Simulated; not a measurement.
# Sc4Te6Si4, PBE: a self-consistent calculation at fixed positions

Program: an electronic-structure code (development build), plane waves with its own PAW datasets. The cell is a slab in vacuum. It was generated, and needn't be a real material.

## Input

Lengths are in Å, energies in eV and positions fractional. Keys for the starting density, mixing and convergence are left out.

```yaml
crystal:
  lattice:
    - [4.582546, 0.0, 0.0]
    - [-0.001257, -9.844745, 0.0]
    - [0.0, 0.0, 18.177668]
  atoms:
    - { symbol: Sc, position: [0.058117, 0.162698, 0.166855] }
    - { symbol: Sc, position: [0.040574, 0.850361, 0.254922] }
    - { symbol: Sc, position: [0.989502, 0.32623, 0.374242] }
    - { symbol: Sc, position: [0.007671, 0.697736, 0.079053] }
    - { symbol: Te, position: [0.45753, 0.44517, 0.091212] }
    - { symbol: Te, position: [0.474836, 0.577702, 0.33502] }
    - { symbol: Te, position: [0.445067, 0.091517, 0.284919] }
    - { symbol: Te, position: [0.512375, 0.937699, 0.131141] }
    - { symbol: Te, position: [0.061431, 0.02475, 0.033367] }
    - { symbol: Te, position: [0.016587, 0.524594, 0.224798] }
    - { symbol: Si, position: [0.586894, 0.150986, 0.061086] }
    - { symbol: Si, position: [0.51209, 0.810123, 0.367092] }
    - { symbol: Si, position: [0.472535, 0.32741, 0.264495] }
    - { symbol: Si, position: [0.592496, 0.678291, 0.184003] }
kpoints:
  mp_grid: { grid: [4, 2, 1], shift: [0.0, 0.0, 0.0] }
magnetization:
  spin_polarized: false
scf:
  occupations: { method: fermi_dirac }
  lower_state_search: "off"
hamiltonian:
  pseudopotentials: { kind: paw }
  xc: pbe
basis:
  ecutwfc: 420
```

## Result

- Free energy: -52960.2622 eV per cell, -3782.8759 eV per atom (its zero depends on the PAW datasets)
- Energy extrapolated to zero smearing: -52960.0449 eV per cell
- Valence electrons: 156
- k-points at the start of the run: 6
- Spin: not polarised

Electrons near each atom are the smooth valence density's integral over a sphere (radii in Å: Sc 1.40, Te 1.40, Si 1.40). The spheres may overlap, only waves up to 11 Å⁻¹ are summed, and the values aren't ionic charges.

| Atom | Electrons |
|---|---|
| Sc 1 | 9.49 |
| Sc 2 | 9.36 |
| Sc 3 | 9.28 |
| Sc 4 | 9.35 |
| Te 5 | 14.01 |
| Te 6 | 14.21 |
| Te 7 | 14.24 |
| Te 8 | 14.25 |
| Te 9 | 14.24 |
| Te 10 | 14.16 |
| Si 11 | 3.33 |
| Si 12 | 3.12 |
| Si 13 | 3.34 |
| Si 14 | 3.29 |

Long-wave Fourier components of the smooth valence density, as its integral over the cell times exp(-iG·r), in electrons:

| h k l | d, Å | Re | Im |
|---|---|---|---|
| 0 0 1 | 18.178 | 39.5 | -112 |
| 0 1 0 | 9.845 | 2.65 | 0.23 |
| 0 0 2 | 9.089 | -29.8 | -27.2 |
| 0 1 1 | 8.657 | 18.3 | 6.22 |
| 0 1 -1 | 8.657 | 15.4 | -1.20 |
| 0 1 2 | 6.678 | 13.2 | -15.7 |
| 0 1 -2 | 6.678 | 3.95 | 10.7 |
| 0 0 3 | 6.059 | 14.7 | -14.6 |
| 0 1 3 | 5.160 | -2.63 | -0.99 |
| 0 1 -3 | 5.160 | 0.10 | -4.90 |
| 0 2 0 | 4.922 | 32.1 | -11.0 |
| 0 2 1 | 4.751 | 9.63 | -21.6 |
| 0 2 -1 | 4.751 | 28.2 | 19.1 |
| 1 0 0 | 4.582 | -0.93 | -17.1 |

This state isn't known to be the ground state.
